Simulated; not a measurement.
# NdIr3, PBE: a self-consistent calculation at fixed positions

Program: an electronic-structure code (development build), plane waves with its own PAW datasets. The cell is a crystal's, with a point defect. It was generated, and needn't be a real material.

## Input

Lengths are in Å, energies in eV and positions fractional. Keys for the starting density, mixing and convergence are left out.

```yaml
crystal:
  lattice:
    - [3.937449, 0.005345, 0.009722]
    - [0.005345, 3.924412, -0.000218]
    - [0.009722, -0.000218, 3.920835]
  atoms:
    - { symbol: Nd, position: [0.001345, 0.525256, 0.498956] }
    - { symbol: Ir, position: [0.535806, 0.991957, 0.510965] }
    - { symbol: Ir, position: [0.518769, 0.465285, 0.980198] }
    - { symbol: Ir, position: [0.014649, 0.035933, 0.01917] }
kpoints:
  mp_grid: { grid: [5, 5, 5], shift: [0.5, 0.5, 0.0] }
magnetization:
  spin_polarized: true
scf:
  occupations: { method: fermi_dirac }
hamiltonian:
  pseudopotentials: { kind: paw }
  xc: pbe
basis:
  ecutwfc: 420
```

## Result

- Free energy: -43137.0101 eV per cell, -10784.2525 eV per atom (its zero depends on the PAW datasets)
- Energy extrapolated to zero smearing: -43136.8908 eV per cell
- Valence electrons: 65
- k-points at the start of the run: 63
- Spin: collinear
- Total spin moment of the cell: about 2.1 μB

Electrons near each atom are the smooth valence density's integral over a sphere (radii in Å: Nd 1.40, Ir 1.40). The spheres may overlap, only waves up to 11 Å⁻¹ are summed, and the values aren't ionic charges. The spin moments are the program's own, from other spheres that don't overlap.

| Atom | Electrons | Spin moment, μB |
|---|---|---|
| Nd 1 | 12.31 | 2.42 |
| Ir 2 | 16.29 | -0.14 |
| Ir 3 | 16.31 | -0.12 |
| Ir 4 | 16.30 | -0.12 |

Long-wave Fourier components of the smooth valence density, as the integral over the cell of the density times exp(-iG·r), in electrons:

| h k l | d, Å | Re | Im |
|---|---|---|---|
| 1 0 0 | 3.937 | -3.13 | 3.00 |
| 0 1 0 | 3.924 | 3.54 | -3.40 |
| 0 0 1 | 3.921 | 3.30 | 0.84 |
| 1 0 1 | 2.785 | 2.69 | -4.69 |
| 1 1 0 | 2.783 | 3.02 | 0.61 |
| 1 -1 0 | 2.776 | 3.12 | -0.18 |
| 0 1 -1 | 2.774 | -3.32 | -3.89 |
| 0 1 1 | 2.773 | -3.37 | -6.94 |
| 1 0 -1 | 2.771 | 3.45 | 1.12 |
| 1 1 1 | 2.273 | 24.1 | -3.77 |
| 1 -1 1 | 2.269 | 24.5 | -3.12 |
| 1 1 -1 | 2.266 | 24.8 | -2.98 |
| 1 -1 -1 | 2.262 | 23.8 | -2.20 |
| 2 0 0 | 1.969 | 18.6 | -4.74 |

This state isn't known to be the ground state. An open f shell has many self-consistent states, and a run often ends in a higher one.
